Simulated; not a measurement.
# Al2LuGe2, PBE: a self-consistent calculation at fixed positions

Program: an electronic-structure code (development build), plane waves with its own PAW datasets. The cell is disordered. It was generated, and needn't be a real material.

## Input

Lengths are in Å, energies in eV and positions fractional. Keys for the starting density, mixing and convergence are left out.

```yaml
crystal:
  lattice:
    - [5.040274, -0.147714, -0.810452]
    - [-0.118454, 4.741757, -0.443602]
    - [0.43753, -0.689646, 4.165263]
  atoms:
    - { symbol: Al, position: [0.021911, 0.236816, 0.215138] }
    - { symbol: Al, position: [0.415144, 0.690882, 0.42968] }
    - { symbol: Lu, position: [0.895498, 0.643615, 0.823543] }
    - { symbol: Ge, position: [0.382549, 0.268123, 0.650252] }
    - { symbol: Ge, position: [0.422971, 0.962288, 0.022316] }
kpoints:
  mp_grid: { grid: [4, 4, 5], shift: [0.5, 0.0, 0.5] }
magnetization:
  spin_polarized: false
scf:
  occupations: { method: fermi_dirac }
  lower_state_search: "off"
hamiltonian:
  pseudopotentials: { kind: paw }
  xc: pbe
basis:
  ecutwfc: 420
```

## Result

- Free energy: -24396.3716 eV per cell, -4879.2743 eV per atom (its zero depends on the PAW datasets)
- Energy extrapolated to zero smearing: -24396.3285 eV per cell
- Valence electrons: 59
- k-points at the start of the run: 40
- Spin: not polarised

Electrons near each atom are the smooth valence density's integral over a sphere (radii in Å: Al 1.40, Lu 1.40, Ge 1.40). The spheres may overlap, only waves up to 11 Å⁻¹ are summed, and the values aren't ionic charges.

| Atom | Electrons |
|---|---|
| Al 1 | 2.19 |
| Al 2 | 2.32 |
| Lu 3 | 22.91 |
| Ge 4 | 13.17 |
| Ge 5 | 13.27 |

Long-wave Fourier components of the smooth valence density, as its integral over the cell times exp(-iG·r), in electrons:

| h k l | d, Å | Re | Im |
|---|---|---|---|
| 1 0 0 | 5.094 | -2.42 | -1.77 |
| 0 1 0 | 4.599 | -3.26 | 7.33 |
| 0 0 1 | 4.096 | 12.6 | 23.6 |
| 0 1 -1 | 3.547 | 10.9 | 27.0 |
| 1 -1 0 | 3.507 | -2.47 | -26.4 |
| 1 1 0 | 3.327 | -30.7 | 4.72 |
| 1 0 -1 | 3.292 | 7.82 | -2.94 |
| 1 0 1 | 3.101 | -2.59 | 11.6 |
| 1 1 -1 | 2.928 | -0.09 | 9.51 |
| 1 -1 1 | 2.894 | 6.95 | 0.44 |
| 0 1 1 | 2.729 | 1.24 | 1.79 |
| 2 0 0 | 2.547 | 9.93 | 30.7 |
| 1 -1 -1 | 2.481 | -30.0 | -11.8 |
| 1 1 1 | 2.336 | -18.8 | -23.2 |

This state isn't known to be the ground state.
